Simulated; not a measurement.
# N2CH6, LDA: a self-consistent calculation at fixed positions

Program: an electronic-structure code (development build), plane waves with its own PAW datasets. The system is an isolated atom, molecule or cluster in a periodic box.

## Input

Lengths are in Å, energies in eV and positions fractional. Keys for the starting density, mixing and convergence are left out.

```yaml
crystal:
  lattice:
    - [12.982678, 0.0, 0.0]
    - [0.0, 12.17421, 0.0]
    - [0.0, 0.0, 11.378399]
  atoms:
    - { symbol: "N", position: [0.422539828, 0.443976959, 0.526419041] }
    - { symbol: "N", position: [0.496187837, 0.46673824, 0.43884937] }
    - { symbol: C, position: [0.576253109, 0.534548286, 0.491390875] }
    - { symbol: H, position: [0.366151928, 0.399996031, 0.487754297] }
    - { symbol: H, position: [0.457141502, 0.39046743, 0.582223077] }
    - { symbol: H, position: [0.530620226, 0.394746417, 0.417776923] }
    - { symbol: H, position: [0.542663205, 0.60953257, 0.522601106] }
    - { symbol: H, position: [0.633848072, 0.55062897, 0.428205544] }
    - { symbol: H, position: [0.608453736, 0.492055712, 0.56469937] }
kpoints:
  mp_grid: { grid: [1, 1, 1], shift: [0.0, 0.0, 0.0] }
magnetization:
  spin_polarized: false
scf:
  occupations: { method: gaussian, width: 0.0689 }
  lower_state_search: "off"
hamiltonian:
  pseudopotentials: { kind: paw }
  xc: lda
basis:
  ecutwfc: 420
```

## Result

- Free energy: -1084.1540 eV per cell, -120.4616 eV per atom (its zero depends on the PAW datasets)
- Energy extrapolated to zero smearing: -1084.1540 eV per cell
- Valence electrons: 20
- k-points at the start of the run: 1
- Spin: not polarised

Electrons near each atom are the smooth valence density's integral over a sphere (radii in Å: N 1.02, C 1.06, H 0.66). The spheres may overlap, only waves up to 11 Å⁻¹ are summed, and the values aren't ionic charges.

| Atom | Electrons |
|---|---|
| N 1 | 5.54 |
| N 2 | 5.56 |
| C 3 | 4.81 |
| H 4 | 0.98 |
| H 5 | 0.98 |
| H 6 | 0.99 |
| H 7 | 0.88 |
| H 8 | 0.91 |
| H 9 | 0.90 |

Long-wave Fourier components of the smooth valence density, as its integral over the cell times exp(-iG·r), in electrons:

| h k l | d, Å | Re | Im |
|---|---|---|---|
| 1 0 0 | 12.983 | -17.6 | 0.08 |
| 0 1 0 | 12.174 | -18.2 | -2.59 |
| 0 0 1 | 11.378 | -18.4 | -1.22 |
| 1 1 0 | 8.880 | 14.0 | 2.15 |
| 1 -1 0 | 8.880 | 17.9 | -2.57 |
| 1 0 1 | 8.557 | 16.8 | 1.20 |
| 1 0 -1 | 8.557 | 15.6 | -1.26 |
| 0 1 1 | 8.313 | 16.7 | 3.52 |
| 0 1 -1 | 8.313 | 16.8 | 1.12 |
| 1 1 1 | 7.001 | -13.3 | -3.26 |
| 1 1 -1 | 7.001 | -12.4 | -0.63 |
| 1 -1 1 | 7.001 | -17.1 | 1.16 |
| 1 -1 -1 | 7.001 | -15.9 | 3.35 |
| 2 0 0 | 6.491 | 11.6 | 0.04 |

This state isn't known to be the ground state.
